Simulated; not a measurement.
# CrP, r2SCAN: a self-consistent calculation at fixed positions

Program: an electronic-structure code (development build), plane waves with its own PAW datasets. The cell is a known structure type with other elements put in, at an estimated volume. It was generated, and needn't be a real material.

## Input

Lengths are in Å, energies in eV and positions fractional. Keys for the starting density, mixing and convergence are left out.

```yaml
crystal:
  lattice:
    - [0.0, 2.55278096, 2.55278096]
    - [2.55278096, 0.0, 2.55278096]
    - [2.55278096, 2.55278096, 0.0]
  atoms:
    - { symbol: Cr, position: [0.0, 0.0, 0.0], spin: 3.0 }
    - { symbol: P, position: [0.5, 0.5, 0.5] }
kpoints:
  mp_grid: { grid: [6, 6, 6], shift: [0.0, 0.0, 0.0] }
magnetization:
  spin_polarized: true
scf:
  occupations: { method: fermi_dirac }
hamiltonian:
  pseudopotentials: { kind: paw }
  xc: r2scan
basis:
  ecutwfc: 500
```

## Result

- Free energy: -4142.6071 eV per cell, -2071.3036 eV per atom (its zero depends on the PAW datasets)
- Energy extrapolated to zero smearing: -4142.5954 eV per cell
- Valence electrons: 19
- k-points at the start of the run: 16
- Spin: collinear
- Total spin moment of the cell: about 3.0 μB

Electrons near each atom are the smooth valence density's integral over a sphere (radii in Å: Cr 1.40, P 1.39). The spheres may overlap, only waves up to 11 Å⁻¹ are summed, and the values aren't ionic charges. The spin moments are the program's own, from other spheres that don't overlap.

| Atom | Electrons | Spin moment, μB |
|---|---|---|
| Cr 1 | 13.13 | 3.02 |
| P 2 | 4.63 | -0.23 |

Long-wave Fourier components of the smooth valence density, as the integral over the cell of the density times exp(-iG·r), in electrons:

| h k l | d, Å | Re | Im |
|---|---|---|---|
| 0 0 1 | 2.948 | 7.51 | 0.00 |
| 0 1 0 | 2.948 | 7.51 | 0.00 |
| 1 0 0 | 2.948 | 7.51 | 0.00 |
| 1 1 1 | 2.948 | 7.51 | 0.00 |
| 0 1 1 | 2.553 | 9.45 | 0.00 |
| 1 0 1 | 2.553 | 9.45 | 0.00 |
| 1 1 0 | 2.553 | 9.45 | 0.00 |
| 0 1 -1 | 1.805 | 5.97 | 0.00 |
| 1 0 -1 | 1.805 | 5.97 | 0.00 |
| 1 1 2 | 1.805 | 5.97 | 0.00 |
| 1 -1 0 | 1.805 | 5.97 | 0.00 |
| 1 2 1 | 1.805 | 5.97 | 0.00 |
| 2 1 1 | 1.805 | 5.97 | 0.00 |
| 0 1 2 | 1.539 | 4.93 | 0.00 |

This state isn't known to be the ground state.
